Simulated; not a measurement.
# HfLi2F6, PBEsol: a self-consistent calculation at fixed positions

Program: an electronic-structure code (development build), plane waves with its own PAW datasets. The cell is strained, with displaced atoms. It was generated, and needn't be a real material.

## Input

Lengths are in Å, energies in eV and positions fractional. Keys for the starting density, mixing and convergence are left out.

```yaml
crystal:
  lattice:
    - [2.336439, 4.104604, -0.013849]
    - [-2.485804, 4.19084, 0.042523]
    - [-0.052634, 0.015457, 4.641868]
  atoms:
    - { symbol: Hf, position: [0.987253, 0.014693, 0.005846] }
    - { symbol: Li, position: [0.326677, 0.325096, 0.505] }
    - { symbol: Li, position: [0.663983, 0.670722, 0.506493] }
    - { symbol: F, position: [0.010966, 0.333554, 0.256162] }
    - { symbol: F, position: [0.655748, 0.017597, 0.249116] }
    - { symbol: F, position: [0.322225, 0.670039, 0.25896] }
    - { symbol: F, position: [0.668007, 0.327054, 0.74415] }
    - { symbol: F, position: [0.331413, 0.985762, 0.742926] }
    - { symbol: F, position: [0.990354, 0.678139, 0.747605] }
kpoints:
  mp_grid: { grid: [5, 4, 4], shift: [0.0, 0.0, 0.0] }
magnetization:
  spin_polarized: false
scf:
  occupations: { method: tetrahedron }
  lower_state_search: "off"
hamiltonian:
  pseudopotentials: { kind: paw }
  xc: pbesol
basis:
  ecutwfc: 420
```

## Result

- Free energy: -20820.6056 eV per cell, -2313.4006 eV per atom (its zero depends on the PAW datasets)
- Valence electrons: 74
- k-points at the start of the run: 42
- Spin: not polarised

Electrons near each atom are the smooth valence density's integral over a sphere (radii in Å: Hf 1.40, Li 1.40, F 0.96). The spheres may overlap, only waves up to 11 Å⁻¹ are summed, and the values aren't ionic charges.

| Atom | Electrons |
|---|---|
| Hf 1 | 24.74 |
| Li 2 | 3.94 |
| Li 3 | 3.81 |
| F 4 | 6.76 |
| F 5 | 6.79 |
| F 6 | 6.76 |
| F 7 | 6.79 |
| F 8 | 6.77 |
| F 9 | 6.75 |

Long-wave Fourier components of the smooth valence density, as its integral over the cell times exp(-iG·r), in electrons:

| h k l | d, Å | Re | Im |
|---|---|---|---|
| 0 0 1 | 4.641 | 15.5 | -0.60 |
| 0 1 0 | 4.233 | 19.0 | -1.85 |
| 1 1 0 | 4.146 | 18.5 | 0.26 |
| 1 0 0 | 4.103 | 18.2 | 1.03 |
| 0 1 1 | 3.164 | 18.5 | -1.87 |
| 1 1 1 | 3.101 | 20.1 | 0.17 |
| 1 0 -1 | 3.099 | 20.5 | 2.45 |
| 0 1 -1 | 3.092 | 20.7 | -1.37 |
| 1 1 -1 | 3.082 | 18.7 | 0.26 |
| 1 0 1 | 3.049 | 18.2 | 1.20 |
| 1 2 0 | 2.435 | 5.42 | -1.29 |
| 1 -1 0 | 2.409 | 2.88 | 2.06 |
| 2 1 0 | 2.361 | 3.04 | 0.81 |
| 0 0 2 | 2.320 | -10.2 | -1.35 |

This state isn't known to be the ground state.
